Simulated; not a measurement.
# Mo2Rh6, revPBE with spin-orbit coupling: a self-consistent calculation at fixed positions

Program: an electronic-structure code (development build), plane waves with its own PAW datasets. The cell is a known structure type with other elements put in, at an estimated volume. It was generated, and needn't be a real material.

## Input

Lengths are in Å, energies in eV and positions fractional. Keys for the starting density, mixing and convergence are left out.

```yaml
crystal:
  lattice:
    - [5.342965, 0.0, 0.0]
    - [-2.671482, 4.627146, 0.0]
    - [0.0, 0.0, 4.287822]
  atoms:
    - { symbol: Mo, position: [0.3333, 0.6667, 0.25], spin: 2, spin_axis: [0.0, 0.0, 1.0] }
    - { symbol: Mo, position: [0.6666, 0.3333, 0.75], spin: 2, spin_axis: [0.0, 0.0, 1.0] }
    - { symbol: Rh, position: [0.8373, 0.6746, 0.25], spin: 1, spin_axis: [0.0, 0.0, 1.0] }
    - { symbol: Rh, position: [0.1627, 0.8373, 0.75], spin: 1, spin_axis: [0.0, 0.0, 1.0] }
    - { symbol: Rh, position: [0.3254, 0.1627, 0.25], spin: 1, spin_axis: [0.0, 0.0, 1.0] }
    - { symbol: Rh, position: [0.1627, 0.3254, 0.75], spin: 1, spin_axis: [0.0, 0.0, 1.0] }
    - { symbol: Rh, position: [0.8373, 0.1627, 0.25], spin: 1, spin_axis: [0.0, 0.0, 1.0] }
    - { symbol: Rh, position: [0.6746, 0.8373, 0.75], spin: 1, spin_axis: [0.0, 0.0, 1.0] }
kpoints:
  mp_grid: { grid: [4, 4, 4], shift: [0.0, 0.0, 0.5] }
magnetization:
  noncollinear: true
  spin_orbit: true
scf:
  occupations: { method: fermi_dirac, width: 0.0696 }
hamiltonian:
  pseudopotentials: { kind: paw_fr }
  xc: revpbe
basis:
  ecutwfc: 420
```

## Result

- Free energy: -48385.7146 eV per cell, -6048.2143 eV per atom (its zero depends on the PAW datasets)
- Energy extrapolated to zero smearing: -48385.6794 eV per cell
- Valence electrons: 130
- k-points at the start of the run: 20
- Spin: spinor wavefunctions, with every site's spin moment under 0.01 μB

Electrons near each atom are the smooth valence density's integral over a sphere (radii in Å: Mo 1.40, Rh 1.40). The spheres may overlap, only waves up to 11 Å⁻¹ are summed, and the values aren't ionic charges.

| Atom | Electrons |
|---|---|
| Mo 1 | 12.92 |
| Mo 2 | 12.92 |
| Rh 3 | 16.73 |
| Rh 4 | 16.73 |
| Rh 5 | 16.73 |
| Rh 6 | 16.73 |
| Rh 7 | 16.73 |
| Rh 8 | 16.73 |

Long-wave Fourier components of the smooth valence density, as its integral over the cell times exp(-iG·r), in electrons:

| h k l | d, Å | Re | Im |
|---|---|---|---|
| 0 1 0 | 4.627 | 5.54 | 0.00 |
| 1 -1 0 | 4.627 | 5.53 | 0.00 |
| 1 0 0 | 4.627 | 5.53 | 0.00 |
| 0 1 1 | 3.145 | -4.21 | 0.00 |
| 0 1 -1 | 3.145 | 4.21 | 0.00 |
| 1 0 1 | 3.145 | 4.21 | 0.00 |
| 1 0 -1 | 3.145 | -4.21 | 0.00 |
| 1 -1 1 | 3.145 | -4.21 | 0.00 |
| 1 -1 -1 | 3.145 | 4.21 | 0.00 |
| 1 -2 0 | 2.671 | -5.63 | 0.00 |
| 1 1 0 | 2.671 | -5.63 | 0.00 |
| 2 -1 0 | 2.671 | -5.63 | 0.01 |
| 0 2 0 | 2.314 | -29.8 | 0.00 |
| 2 -2 0 | 2.314 | -29.8 | 0.00 |

This state isn't known to be the ground state.
